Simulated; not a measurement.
# Yb2S4Rb2, PBE: a self-consistent calculation at fixed positions

Program: an electronic-structure code (development build), plane waves with its own PAW datasets. The cell is strained, with displaced atoms. It was generated, and needn't be a real material. It carries a charge of -1 e.

## Input

Lengths are in Å, energies in eV and positions fractional. Keys for the starting density, mixing and convergence are left out.

```yaml
crystal:
  lattice:
    - [6.06622, 3.535397, 0.044421]
    - [-1.912974, 3.346431, -0.06608]
    - [2.126902, 1.094216, 7.621292]
  atoms:
    - { symbol: Yb, position: [0.996891, 0.512044, 0.493207] }
    - { symbol: Yb, position: [0.50662, 0.974275, 0.488551] }
    - { symbol: S, position: [0.284299, 0.488182, 0.692326] }
    - { symbol: S, position: [0.761047, 0.996868, 0.694417] }
    - { symbol: S, position: [0.228853, 0.000527, 0.30671] }
    - { symbol: S, position: [0.736715, 0.503664, 0.310374] }
    - { symbol: Rb, position: [0.997582, 6.8e-05, 0.007299] }
    - { symbol: Rb, position: [0.493068, 0.48102, 0.008248] }
kpoints:
  mp_grid: { grid: [3, 5, 3], shift: [0.5, 0.5, 0.0] }
magnetization:
  spin_polarized: true
scf:
  occupations: { method: fermi_dirac, width: 0.0306 }
hamiltonian:
  pseudopotentials: { kind: paw }
  xc: pbe
total_charge: -1
basis:
  ecutwfc: 420
```

## Result

- Free energy: -37737.4991 eV per cell, -4717.1874 eV per atom (its zero depends on the PAW datasets)
- Energy extrapolated to zero smearing: -37737.4815 eV per cell
- Valence electrons: 91
- k-points at the start of the run: 23
- Spin: collinear
- Total spin moment of the cell: about 1.0 μB

Electrons near each atom are the smooth valence density's integral over a sphere (radii in Å: Yb 1.40, S 1.32, Rb 1.40). The spheres may overlap, only waves up to 11 Å⁻¹ are summed, and the values aren't ionic charges. The spin moments are the program's own, from other spheres that don't overlap.

| Atom | Electrons | Spin moment, μB |
|---|---|---|
| Yb 1 | 22.13 | 0.44 |
| Yb 2 | 22.16 | 0.45 |
| S 3 | 5.42 | 0.03 |
| S 4 | 5.44 | 0.03 |
| S 5 | 5.48 | 0.02 |
| S 6 | 5.52 | 0.02 |
| Rb 7 | 7.52 | 0.00 |
| Rb 8 | 7.53 | 0.00 |

Long-wave Fourier components of the smooth valence density, as the integral over the cell of the density times exp(-iG·r), in electrons:

| h k l | d, Å | Re | Im |
|---|---|---|---|
| 0 0 1 | 7.603 | -36.7 | -3.19 |
| 1 0 0 | 6.686 | -0.49 | 1.24 |
| 1 0 1 | 6.013 | 0.07 | -1.87 |
| 1 0 -1 | 4.398 | 0.16 | -1.26 |
| 0 1 0 | 3.853 | -0.14 | 3.64 |
| 1 0 2 | 3.848 | 0.07 | 0.43 |
| 0 0 2 | 3.801 | 35.9 | 3.32 |
| 0 1 -1 | 3.484 | -0.11 | -4.29 |
| 2 0 1 | 3.476 | -24.1 | -1.15 |
| 0 1 1 | 3.391 | 0.81 | -5.15 |
| 1 1 0 | 3.365 | -24.0 | -0.29 |
| 2 0 0 | 3.343 | 31.8 | 0.21 |
| 1 -1 0 | 3.312 | -22.8 | 1.45 |
| 1 -1 1 | 3.259 | 31.2 | -0.12 |

This state isn't known to be the ground state.
